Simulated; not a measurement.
# W, a composed functional: a self-consistent calculation at fixed positions

Program: an electronic-structure code (development build), plane waves with its own PAW datasets. The cell matches entry 9006488 of the Crystallography Open Database, at 1.034 times its volume per atom.

## Input

Lengths are in Å, energies in eV and positions fractional. Keys for the starting density, mixing and convergence are left out.

```yaml
crystal:
  lattice:
    - [-1.60417219, 1.60417219, 1.60417219]
    - [1.60417219, -1.60417219, 1.60417219]
    - [1.60417219, 1.60417219, -1.60417219]
  atoms:
    - { symbol: W, position: [0.0, 0.0, 0.0] }
kpoints:
  mp_grid: { grid: [8, 8, 8], shift: [0.5, 0.5, 0.5] }
magnetization:
  spin_polarized: false
scf:
  occupations: { method: fermi_dirac }
  lower_state_search: "off"
hamiltonian:
  pseudopotentials: { kind: paw }
  xc: { exchange: slater, correlation: lda }
basis:
  ecutwfc: 420
```

## Result

- Free energy: -10129.7784 eV per cell, -10129.7784 eV per atom (its zero depends on the PAW datasets)
- Energy extrapolated to zero smearing: -10129.7659 eV per cell
- Valence electrons: 14
- k-points at the start of the run: 26
- Spin: not polarised

Electrons near each atom are the smooth valence density's integral over a sphere (radii in Å: W 1.40). The spheres may overlap, only waves up to 11 Å⁻¹ are summed, and the values aren't ionic charges.

| Atom | Electrons |
|---|---|
| W 1 | 12.58 |

Long-wave Fourier components of the smooth valence density, as its integral over the cell times exp(-iG·r), in electrons:

| h k l | d, Å | Re | Im |
|---|---|---|---|
| 1 0 -1 | 2.269 | 4.89 | 0.00 |
| 1 -1 0 | 2.269 | 4.89 | 0.00 |
| 0 0 1 | 2.269 | 4.89 | 0.00 |
| 0 1 0 | 2.269 | 4.89 | 0.00 |
| 0 1 -1 | 2.269 | 4.89 | 0.00 |
| 1 0 0 | 2.269 | 4.89 | 0.00 |
| 1 -1 -1 | 1.604 | 2.22 | 0.00 |
| 1 1 -1 | 1.604 | 2.22 | 0.00 |
| 1 -1 1 | 1.604 | 2.22 | 0.00 |
| 0 1 1 | 1.310 | 1.07 | 0.00 |
| 0 1 -2 | 1.310 | 1.07 | 0.00 |
| 0 2 -1 | 1.310 | 1.07 | 0.00 |
| 1 0 1 | 1.310 | 1.07 | 0.00 |
| 1 0 -2 | 1.310 | 1.07 | 0.00 |

This state isn't known to be the ground state.
